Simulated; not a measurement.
# Cr2F6, PBE +U: a self-consistent calculation at fixed positions

Program: an electronic-structure code (development build), plane waves with its own PAW datasets. The cell is a known structure type with other elements put in, at an estimated volume. It was generated, and needn't be a real material.

## Input

Lengths are in Å, energies in eV and positions fractional. Keys for the starting density, mixing and convergence are left out.

```yaml
crystal:
  lattice:
    - [0.0, 3.81061199, 3.81061199]
    - [3.81061199, 0.0, 3.81061199]
    - [3.81061199, 3.81061199, 0.0]
  atoms:
    - { symbol: Cr, position: [0.0, 0.0, 0.0], spin: 3.0 }
    - { symbol: Cr, position: [0.5, 0.5, 0.5], spin: -3.0 }
    - { symbol: F, position: [0.75, 0.25, 0.25] }
    - { symbol: F, position: [0.25, 0.75, 0.75] }
    - { symbol: F, position: [0.25, 0.75, 0.25] }
    - { symbol: F, position: [0.75, 0.25, 0.75] }
    - { symbol: F, position: [0.25, 0.25, 0.75] }
    - { symbol: F, position: [0.75, 0.75, 0.25] }
kpoints:
  mp_grid: { grid: [4, 4, 4], shift: [0.0, 0.0, 0.0] }
magnetization:
  spin_polarized: true
scf:
  occupations: { method: fermi_dirac, width: 0.0832 }
hamiltonian:
  pseudopotentials: { kind: paw }
  xc: pbe
  hubbard:
    projectors: all-electron-ortho-atomic
    sites: [{ species: Cr, l: d, u_eff: 3.38 }]
basis:
  ecutwfc: 420
```

## Result

- Free energy: -11606.5404 eV per cell, -1450.8176 eV per atom (its zero depends on the PAW datasets)
- Energy extrapolated to zero smearing: -11606.5404 eV per cell
- Valence electrons: 70
- k-points at the start of the run: 8
- Spin: collinear
- Total spin moment of the cell: about 0.0 μB

Electrons near each atom are the smooth valence density's integral over a sphere (radii in Å: Cr 1.40, F 0.96). The spheres may overlap, only waves up to 11 Å⁻¹ are summed, and the values aren't ionic charges. The spin moments are the program's own, from other spheres that don't overlap.

| Atom | Electrons | Spin moment, μB |
|---|---|---|
| Cr 1 | 14.17 | 2.38 |
| Cr 2 | 14.17 | -2.38 |
| F 3 | 6.77 | 0.00 |
| F 4 | 6.77 | 0.00 |
| F 5 | 6.77 | 0.00 |
| F 6 | 6.77 | 0.00 |
| F 7 | 6.77 | 0.00 |
| F 8 | 6.77 | 0.00 |

Long-wave Fourier components of the smooth valence density, as the integral over the cell of the density times exp(-iG·r), in electrons:

| h k l | d, Å | Re | Im |
|---|---|---|---|
| 0 1 1 | 3.811 | 32.7 | 0.00 |
| 1 0 1 | 3.811 | 32.7 | 0.00 |
| 1 1 0 | 3.811 | 32.7 | 0.00 |
| 0 1 -1 | 2.695 | 6.72 | 0.00 |
| 1 0 -1 | 2.695 | 6.72 | 0.00 |
| 1 1 2 | 2.695 | 6.72 | 0.00 |
| 1 2 1 | 2.695 | 6.72 | 0.00 |
| 1 -1 0 | 2.695 | 6.72 | 0.00 |
| 2 1 1 | 2.695 | 6.72 | 0.00 |
| 0 2 0 | 2.200 | -11.8 | 0.00 |
| 2 0 0 | 2.200 | -11.8 | 0.00 |
| 2 2 2 | 2.200 | -11.8 | 0.00 |
| 0 0 2 | 2.200 | -11.8 | 0.00 |
| 0 2 2 | 1.905 | 35.3 | 0.00 |

This state isn't known to be the ground state.
